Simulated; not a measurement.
# I2P2Cl2, a composed functional: a self-consistent calculation at fixed positions

Program: an electronic-structure code (development build), plane waves with its own PAW datasets. The cell is a known structure type with other elements put in, at an estimated volume. It was generated, and needn't be a real material.

## Input

Lengths are in Å, energies in eV and positions fractional. Keys for the starting density, mixing and convergence are left out.

```yaml
crystal:
  lattice:
    - [4.189373, 0.0, 0.0]
    - [0.0, 3.63079, 0.0]
    - [0.0, 0.0, 8.327215]
  atoms:
    - { symbol: I, position: [0.0, 0.5, 0.121] }
    - { symbol: I, position: [0.5, 0.0, 0.879] }
    - { symbol: P, position: [0.0, 0.0, 0.97] }
    - { symbol: P, position: [0.5, 0.5, 0.03] }
    - { symbol: Cl, position: [0.0, 0.0, 0.345] }
    - { symbol: Cl, position: [0.5, 0.5, 0.655] }
kpoints:
  mp_grid: { grid: [3, 3, 1], shift: [0, 0, 0] }
magnetization:
  spin_polarized: false
scf:
  occupations: { method: cold, width: 0.1311 }
hamiltonian:
  pseudopotentials: { kind: paw }
  xc: { preset: r2scan0, exx: 0.069 }
basis:
  ecutwfc: 500
```

## Result

The hybrid ran on the mesh above. Its free energy and density were then corrected to a 4×5×2 mesh, by adding the change that an r2SCAN run showed between the two meshes.

- Free energy: -18725.3626 eV per cell, -3120.8938 eV per atom (its zero depends on the PAW datasets)
- Valence electrons: 58
- k-points at the start of the run: 4
- Spin: not polarised

Electrons near each atom are the smooth valence density's integral over a sphere (radii in Å: I 1.40, P 1.39, Cl 1.28). The spheres may overlap, only waves up to 11 Å⁻¹ are summed, and the values aren't ionic charges.

| Atom | Electrons |
|---|---|
| I 1 | 15.94 |
| I 2 | 15.94 |
| P 3 | 6.14 |
| P 4 | 6.14 |
| Cl 5 | 6.28 |
| Cl 6 | 6.28 |

Long-wave Fourier components of the smooth valence density, as its integral over the cell times exp(-iG·r), in electrons:

| h k l | d, Å | Re | Im |
|---|---|---|---|
| 0 0 1 | 8.327 | 23.8 | 0.00 |
| 0 0 2 | 4.164 | 3.38 | 0.00 |
| 1 0 1 | 3.742 | 0.00 | -22.6 |
| 1 0 -1 | 3.742 | 0.00 | 22.6 |
| 0 1 1 | 3.328 | 0.00 | 8.94 |
| 0 1 -1 | 3.328 | 0.00 | -8.94 |
| 1 0 2 | 2.953 | 0.00 | -12.1 |
| 1 0 -2 | 2.953 | 0.00 | 12.1 |
| 0 0 3 | 2.776 | -3.17 | 0.00 |
| 1 1 0 | 2.744 | -9.40 | 0.00 |
| 1 -1 0 | 2.744 | -9.40 | 0.00 |
| 0 1 2 | 2.736 | 0.00 | 25.2 |
| 0 1 -2 | 2.736 | 0.00 | -25.2 |
| 1 1 1 | 2.606 | -13.2 | 0.00 |

This state isn't known to be the ground state.
